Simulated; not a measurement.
# Li4In4S8, RPBE: a self-consistent calculation at fixed positions

Program: an electronic-structure code (development build), plane waves with its own PAW datasets. The cell is a slab in vacuum. It was generated, and needn't be a real material.

## Input

Lengths are in Å, energies in eV and positions fractional. Keys for the starting density, mixing and convergence are left out.

```yaml
crystal:
  lattice:
    - [6.506234, 0.0, 0.0]
    - [0.21893, -7.999561, 0.0]
    - [0.0, 0.0, 18.043771]
  atoms:
    - { symbol: Li, position: [0.601082, 0.315842, 0.30126] }
    - { symbol: Li, position: [0.586676, 0.085293, 0.122715] }
    - { symbol: Li, position: [0.090406, 0.545071, 0.233849] }
    - { symbol: Li, position: [0.070985, 0.866723, 0.05708] }
    - { symbol: In, position: [0.075317, 0.362332, 0.058517] }
    - { symbol: In, position: [0.082974, 0.068998, 0.240485] }
    - { symbol: In, position: [0.564062, 0.604208, 0.112811] }
    - { symbol: In, position: [0.583211, 0.792075, 0.295949] }
    - { symbol: S, position: [0.199305, 0.107165, 0.122956] }
    - { symbol: S, position: [0.22087, 0.309145, 0.29885] }
    - { symbol: S, position: [0.693174, 0.852341, 0.062802] }
    - { symbol: S, position: [0.708548, 0.580176, 0.238545] }
    - { symbol: S, position: [0.687942, 0.35547, 0.060526] }
    - { symbol: S, position: [0.694135, 0.078905, 0.233574] }
    - { symbol: S, position: [0.195855, 0.60206, 0.115904] }
    - { symbol: S, position: [0.213002, 0.803198, 0.295494] }
kpoints:
  mp_grid: { grid: [3, 3, 1], shift: [0.0, 0.5, 0.0] }
magnetization:
  spin_polarized: false
scf:
  occupations: { method: gaussian, width: 0.0291 }
  lower_state_search: "off"
hamiltonian:
  pseudopotentials: { kind: paw }
  xc: rpbe
basis:
  ecutwfc: 420
```

## Result

- Free energy: -30500.2701 eV per cell, -1906.2669 eV per atom (its zero depends on the PAW datasets)
- Energy extrapolated to zero smearing: -30500.2701 eV per cell
- Valence electrons: 112
- k-points at the start of the run: 5
- Spin: not polarised

Electrons near each atom are the smooth valence density's integral over a sphere (radii in Å: Li 1.40, In 1.40, S 1.32). The spheres may overlap, only waves up to 11 Å⁻¹ are summed, and the values aren't ionic charges.

| Atom | Electrons |
|---|---|
| Li 1 | 2.70 |
| Li 2 | 3.19 |
| Li 3 | 2.96 |
| Li 4 | 2.65 |
| In 5 | 11.46 |
| In 6 | 11.67 |
| In 7 | 11.72 |
| In 8 | 11.64 |
| S 9 | 5.48 |
| S 10 | 5.34 |
| S 11 | 5.38 |
| S 12 | 5.60 |
| S 13 | 5.36 |
| S 14 | 5.36 |
| S 15 | 5.48 |
| S 16 | 5.34 |

Long-wave Fourier components of the smooth valence density, as its integral over the cell times exp(-iG·r), in electrons:

| h k l | d, Å | Re | Im |
|---|---|---|---|
| 0 0 1 | 18.044 | 40.0 | -82.0 |
| 0 0 2 | 9.022 | -25.4 | -32.8 |
| 0 1 0 | 8.000 | -2.98 | 3.48 |
| 0 1 1 | 7.313 | -5.44 | -7.64 |
| 0 1 -1 | 7.313 | -16.0 | -0.98 |
| 1 0 0 | 6.504 | -1.59 | -0.76 |
| 1 0 1 | 6.119 | 2.16 | 5.31 |
| 1 0 -1 | 6.119 | 5.55 | -1.18 |
| 0 0 3 | 6.015 | 9.16 | -2.40 |
| 0 1 2 | 5.986 | -18.3 | 3.18 |
| 0 1 -2 | 5.986 | -10.9 | -16.5 |
| 1 0 2 | 5.276 | 5.05 | -0.53 |
| 1 0 -2 | 5.276 | 2.74 | 4.67 |
| 1 1 0 | 5.115 | -5.25 | -22.0 |

This state isn't known to be the ground state.
